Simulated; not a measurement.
# NiSn, PBE: a self-consistent calculation at fixed positions

Program: an electronic-structure code (development build), plane waves with its own PAW datasets. The system is an isolated atom, molecule or cluster in a periodic box.

## Input

Lengths are in Å, energies in eV and positions fractional. Keys for the starting density, mixing and convergence are left out.

```yaml
crystal:
  lattice:
    - [7.63992, 0.0, 0.0]
    - [0.0, 9.941434, 0.0]
    - [0.0, 0.0, 9.112716]
  atoms:
    - { symbol: Ni, position: [0.551925, 0.631695, 0.859675] }
    - { symbol: Sn, position: [0.848134, 0.856872, 0.862402] }
kpoints:
  mp_grid: { grid: [1, 1, 1], shift: [0.0, 0.0, 0.0] }
magnetization:
  spin_polarized: false
scf:
  occupations: { method: fermi_dirac }
  lower_state_search: "off"
hamiltonian:
  pseudopotentials: { kind: paw }
  xc: pbe
basis:
  ecutwfc: 420
```

## Result

- Free energy: -11857.5025 eV per cell, -5928.7512 eV per atom (its zero depends on the PAW datasets)
- Energy extrapolated to zero smearing: -11857.3364 eV per cell
- Valence electrons: 32
- k-points at the start of the run: 1
- Spin: not polarised

Electrons near each atom are the smooth valence density's integral over a sphere (radii in Å: Ni 1.38, Sn 1.40). The spheres may overlap, only waves up to 11 Å⁻¹ are summed, and the values aren't ionic charges.

| Atom | Electrons |
|---|---|
| Ni 1 | 16.88 |
| Sn 2 | 11.92 |

Long-wave Fourier components of the smooth valence density, as its integral over the cell times exp(-iG·r), in electrons:

| h k l | d, Å | Re | Im |
|---|---|---|---|
| 0 1 0 | 9.941 | -3.76 | 23.2 |
| 0 0 1 | 9.113 | 19.4 | 23.2 |
| 1 0 0 | 7.640 | -9.04 | 15.8 |
| 0 1 1 | 6.718 | -19.2 | 11.1 |
| 0 1 -1 | 6.718 | 14.5 | 17.2 |
| 1 1 0 | 6.058 | 3.29 | -4.15 |
| 1 -1 0 | 6.058 | 26.4 | 8.64 |
| 1 0 1 | 5.855 | -17.0 | 2.68 |
| 1 0 -1 | 5.855 | 5.85 | 16.6 |
| 1 1 1 | 5.045 | 5.46 | 0.00 |
| 1 1 -1 | 5.045 | -1.35 | -5.15 |
| 1 -1 1 | 5.045 | 9.77 | 24.7 |
| 1 -1 -1 | 5.045 | 22.6 | -14.0 |
| 0 2 0 | 4.971 | -3.97 | -5.34 |

This state isn't known to be the ground state.
